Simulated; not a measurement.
# Sb4Zn8, PBE: a self-consistent calculation at fixed positions

Program: an electronic-structure code (development build), plane waves with its own PAW datasets. The cell is a known structure type with other elements put in, then strained and with its atoms displaced. It was generated, and needn't be a real material.

## Input

Lengths are in Å, energies in eV and positions fractional. Keys for the starting density, mixing and convergence are left out.

```yaml
crystal:
  lattice:
    - [2.720134, 4.781467, -0.060876]
    - [-2.667115, 4.750856, -0.08709]
    - [0.043163, -0.140667, 9.048275]
  atoms:
    - { symbol: Sb, position: [0.36523, 0.356168, 0.052399] }
    - { symbol: Sb, position: [0.65852, 0.670913, 0.538644] }
    - { symbol: Sb, position: [0.424432, 0.278776, 0.413252] }
    - { symbol: Sb, position: [0.647838, 0.675098, 0.92021] }
    - { symbol: Zn, position: [0.979196, 0.008923, 0.023798] }
    - { symbol: Zn, position: [0.950233, 0.034197, 0.545501] }
    - { symbol: Zn, position: [0.232422, 0.863437, 0.236082] }
    - { symbol: Zn, position: [0.188187, 0.162561, 0.734416] }
    - { symbol: Zn, position: [0.813517, 0.334318, 0.259204] }
    - { symbol: Zn, position: [0.73239, 0.121303, 0.750804] }
    - { symbol: Zn, position: [0.848037, 0.863068, 0.268338] }
    - { symbol: Zn, position: [0.103471, 0.688151, 0.722663] }
kpoints:
  mp_grid: { grid: [4, 4, 2], shift: [0.5, 0.0, 0.5] }
magnetization:
  spin_polarized: false
scf:
  occupations: { method: fermi_dirac }
  lower_state_search: "off"
hamiltonian:
  pseudopotentials: { kind: paw }
  xc: pbe
basis:
  ecutwfc: 420
```

## Result

- Free energy: -52484.9841 eV per cell, -4373.7487 eV per atom (its zero depends on the PAW datasets)
- Energy extrapolated to zero smearing: -52484.9018 eV per cell
- Valence electrons: 156
- k-points at the start of the run: 16
- Spin: not polarised

Electrons near each atom are the smooth valence density's integral over a sphere (radii in Å: Sb 1.40, Zn 1.40). The spheres may overlap, only waves up to 11 Å⁻¹ are summed, and the values aren't ionic charges.

| Atom | Electrons |
|---|---|
| Sb 1 | 12.97 |
| Sb 2 | 13.00 |
| Sb 3 | 13.10 |
| Sb 4 | 12.97 |
| Zn 5 | 11.38 |
| Zn 6 | 11.64 |
| Zn 7 | 11.54 |
| Zn 8 | 11.23 |
| Zn 9 | 11.36 |
| Zn 10 | 11.57 |
| Zn 11 | 11.55 |
| Zn 12 | 11.42 |

Long-wave Fourier components of the smooth valence density, as its integral over the cell times exp(-iG·r), in electrons:

| h k l | d, Å | Re | Im |
|---|---|---|---|
| 0 0 1 | 9.045 | -3.68 | -0.24 |
| 1 1 0 | 4.764 | 18.8 | 9.41 |
| 1 0 0 | 4.713 | 10.0 | 11.6 |
| 0 1 0 | 4.666 | 16.8 | -2.39 |
| 0 0 2 | 4.522 | -10.2 | -4.47 |
| 1 1 -1 | 4.270 | -0.05 | 8.80 |
| 1 0 -1 | 4.191 | -0.21 | -10.5 |
| 0 1 -1 | 4.188 | -0.67 | -0.26 |
| 1 0 1 | 4.168 | -0.39 | -2.90 |
| 1 1 1 | 4.162 | 5.63 | -9.08 |
| 0 1 1 | 4.107 | -5.78 | 2.82 |
| 1 1 -2 | 3.332 | -6.95 | 7.63 |
| 0 1 -2 | 3.287 | -11.9 | 6.60 |
| 1 0 -2 | 3.274 | -10.4 | 19.5 |

This state isn't known to be the ground state.
